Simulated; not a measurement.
# Tl3W3Mg3, r2SCAN: a self-consistent calculation at fixed positions

Program: an electronic-structure code (development build), plane waves with its own PAW datasets. The cell is a known structure type with other elements put in, then strained and with its atoms displaced. It was generated, and needn't be a real material.

## Input

Lengths are in Å, energies in eV and positions fractional. Keys for the starting density, mixing and convergence are left out.

```yaml
crystal:
  lattice:
    - [3.599956, 6.155289, 0.08133]
    - [-3.524676, 6.111826, 0.087147]
    - [-0.003565, 0.059609, 4.419247]
  atoms:
    - { symbol: Tl, position: [0.357531, 0.341253, 0.477821] }
    - { symbol: Tl, position: [0.650801, 0.687177, 0.488608] }
    - { symbol: Tl, position: [0.982625, 0.976057, 0.965767] }
    - { symbol: W, position: [0.493813, 0.435443, 0.937379] }
    - { symbol: W, position: [0.486187, 0.956668, 0.997451] }
    - { symbol: W, position: [0.972898, 0.628121, 0.017649] }
    - { symbol: Mg, position: [0.198385, 0.762474, 0.489038] }
    - { symbol: Mg, position: [0.736778, 0.999656, 0.483362] }
    - { symbol: Mg, position: [0.986834, 0.236491, 0.456088] }
kpoints:
  mp_grid: { grid: [3, 3, 4], shift: [0.5, 0.0, 0.0] }
magnetization:
  spin_polarized: false
scf:
  occupations: { method: fermi_dirac, width: 0.0696 }
  lower_state_search: "off"
hamiltonian:
  pseudopotentials: { kind: paw }
  xc: r2scan
basis:
  ecutwfc: 500
```

## Result

- Free energy: -71334.2365 eV per cell, -7926.0263 eV per atom (its zero depends on the PAW datasets)
- Energy extrapolated to zero smearing: -71334.1744 eV per cell
- Valence electrons: 111
- k-points at the start of the run: 19
- Spin: not polarised

Electrons near each atom are the smooth valence density's integral over a sphere (radii in Å: Tl 1.40, W 1.40, Mg 1.40). The spheres may overlap, only waves up to 11 Å⁻¹ are summed, and the values aren't ionic charges.

| Atom | Electrons |
|---|---|
| Tl 1 | 11.69 |
| Tl 2 | 11.57 |
| Tl 3 | 11.70 |
| W 4 | 12.14 |
| W 5 | 12.06 |
| W 6 | 12.16 |
| Mg 7 | 9.18 |
| Mg 8 | 9.29 |
| Mg 9 | 8.87 |

Long-wave Fourier components of the smooth valence density, as its integral over the cell times exp(-iG·r), in electrons:

| h k l | d, Å | Re | Im |
|---|---|---|---|
| 1 0 0 | 6.193 | -3.34 | 3.27 |
| 1 1 0 | 6.131 | 0.87 | 14.2 |
| 0 1 0 | 6.128 | 3.45 | 9.69 |
| 0 0 1 | 4.418 | -4.15 | -0.69 |
| 1 1 1 | 3.632 | -3.01 | 10.2 |
| 1 0 1 | 3.617 | 0.79 | -3.86 |
| 0 1 1 | 3.610 | 1.54 | 4.92 |
| 1 0 -1 | 3.576 | 0.38 | 3.89 |
| 2 1 0 | 3.564 | 14.4 | -11.0 |
| 1 -1 0 | 3.562 | 11.3 | 4.30 |
| 0 1 -1 | 3.558 | 1.90 | 6.32 |
| 1 1 -1 | 3.539 | 0.62 | -0.61 |
| 1 2 0 | 3.527 | 2.42 | -7.06 |
| 2 0 0 | 3.097 | 19.5 | 1.83 |

This state isn't known to be the ground state.
